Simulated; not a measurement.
# Pd2HgSi2, a composed functional: a self-consistent calculation at fixed positions

Program: an electronic-structure code (development build), plane waves with its own PAW datasets. The cell is a known structure type with other elements put in, at an estimated volume. It was generated, and needn't be a real material.

## Input

Lengths are in Å, energies in eV and positions fractional. Keys for the starting density, mixing and convergence are left out.

```yaml
crystal:
  lattice:
    - [0.0, 4.09252034, 0.0]
    - [4.09252034, 0.0, 0.0]
    - [2.04626067, 2.04626067, -4.81550318]
  atoms:
    - { symbol: Pd, position: [0.75, 0.25, 0.5], spin: 1.0 }
    - { symbol: Pd, position: [0.25, 0.75, 0.5], spin: 1.0 }
    - { symbol: Hg, position: [0.0, 0.0, 0.0] }
    - { symbol: Si, position: [0.375, 0.375, 0.25] }
    - { symbol: Si, position: [0.625, 0.625, 0.75] }
kpoints:
  mp_grid: { grid: [3, 3, 2], shift: [0, 0, 0] }
magnetization:
  spin_polarized: true
scf:
  occupations: { method: methfessel_paxton, width: 0.2269 }
hamiltonian:
  pseudopotentials: { kind: paw }
  xc:
    exchange: pbe
    correlation: pbe
    exx: { coeff: 0.15, omega: 0.277 }
basis:
  ecutwfc: 420
```

## Result

The hybrid ran on the mesh above. Its free energy and density were then corrected to a 5×5×4 mesh, by adding the change that a PBE run showed between the two meshes.

- Free energy: -29037.1113 eV per cell, -5807.4223 eV per atom (its zero depends on the PAW datasets)
- Valence electrons: 64
- k-points at the start of the run: 8
- Spin: collinear, with every site's spin moment under 0.01 μB

Electrons near each atom are the smooth valence density's integral over a sphere (radii in Å: Pd 1.40, Hg 1.40, Si 1.40). The spheres may overlap, only waves up to 11 Å⁻¹ are summed, and the values aren't ionic charges.

| Atom | Electrons |
|---|---|
| Pd 1 | 17.70 |
| Pd 2 | 17.70 |
| Hg 3 | 18.56 |
| Si 4 | 3.76 |
| Si 5 | 3.76 |

Long-wave Fourier components of the smooth valence density, as its integral over the cell times exp(-iG·r), in electrons:

| h k l | d, Å | Re | Im |
|---|---|---|---|
| 0 0 1 | 4.816 | -13.6 | 0.00 |
| 0 1 1 | 3.767 | 12.2 | 0.00 |
| 1 0 1 | 3.767 | 12.2 | 0.00 |
| 0 1 0 | 3.767 | 12.2 | 0.00 |
| 1 0 0 | 3.767 | 12.2 | 0.00 |
| 1 1 1 | 2.894 | -8.60 | 0.00 |
| 1 -1 0 | 2.894 | -8.59 | 0.00 |
| 0 1 -1 | 2.526 | 11.3 | 0.00 |
| 1 0 -1 | 2.526 | 11.3 | 0.00 |
| 0 1 2 | 2.526 | 11.3 | 0.00 |
| 1 0 2 | 2.526 | 11.3 | 0.00 |
| 1 1 0 | 2.480 | 29.9 | 0.00 |
| 1 -1 1 | 2.480 | 29.9 | 0.00 |
| 1 -1 -1 | 2.480 | 29.9 | 0.00 |

This state isn't known to be the ground state.
